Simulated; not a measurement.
# LuAu2Si2, r2SCAN: a self-consistent calculation at fixed positions

Program: an electronic-structure code (development build), plane waves with its own PAW datasets. The cell is a known structure type with other elements put in, then strained and with its atoms displaced. It was generated, and needn't be a real material.

## Input

Lengths are in Å, energies in eV and positions fractional. Keys for the starting density, mixing and convergence are left out.

```yaml
crystal:
  lattice:
    - [0.02581, 4.24159, 0.04908]
    - [4.206849, 0.02581, -0.079026]
    - [2.207451, 2.077108, -4.651881]
  atoms:
    - { symbol: Lu, position: [0.00442, 0.958754, 0.990715] }
    - { symbol: Au, position: [0.749901, 0.249446, 0.482545] }
    - { symbol: Au, position: [0.261976, 0.731655, 0.543401] }
    - { symbol: Si, position: [0.344176, 0.337419, 0.272619] }
    - { symbol: Si, position: [0.623457, 0.61374, 0.750978] }
kpoints:
  mp_grid: { grid: [5, 5, 4], shift: [0.0, 0.0, 0.5] }
magnetization:
  spin_polarized: false
scf:
  occupations: { method: fermi_dirac }
  lower_state_search: "off"
hamiltonian:
  pseudopotentials: { kind: paw }
  xc: r2scan
basis:
  ecutwfc: 500
```

## Result

- Free energy: -42349.8121 eV per cell, -8469.9624 eV per atom (its zero depends on the PAW datasets)
- Energy extrapolated to zero smearing: -42349.7948 eV per cell
- Valence electrons: 71
- k-points at the start of the run: 50
- Spin: not polarised

Electrons near each atom are the smooth valence density's integral over a sphere (radii in Å: Lu 1.40, Au 1.40, Si 1.40). The spheres may overlap, only waves up to 11 Å⁻¹ are summed, and the values aren't ionic charges.

| Atom | Electrons |
|---|---|
| Lu 1 | 22.86 |
| Au 2 | 18.42 |
| Au 3 | 18.47 |
| Si 4 | 4.05 |
| Si 5 | 4.15 |

Long-wave Fourier components of the smooth valence density, as its integral over the cell times exp(-iG·r), in electrons:

| h k l | d, Å | Re | Im |
|---|---|---|---|
| 0 0 1 | 4.633 | -9.43 | 3.69 |
| 1 0 0 | 3.892 | 16.0 | -0.76 |
| 0 1 1 | 3.885 | 12.0 | 6.00 |
| 1 0 1 | 3.821 | 23.0 | -0.23 |
| 0 1 0 | 3.774 | 14.7 | 4.49 |
| 1 1 1 | 3.005 | -4.53 | 6.74 |
| 1 -1 0 | 2.966 | -4.62 | -2.69 |
| 1 -1 -1 | 2.550 | 34.2 | -5.54 |
| 0 1 2 | 2.537 | 21.4 | 4.99 |
| 1 1 2 | 2.533 | 32.7 | 2.62 |
| 1 0 -1 | 2.526 | 13.1 | -1.31 |
| 1 1 0 | 2.509 | 34.1 | 3.83 |
| 1 0 2 | 2.469 | 8.00 | 2.89 |
| 1 -1 1 | 2.450 | 32.4 | -6.61 |

This state isn't known to be the ground state.
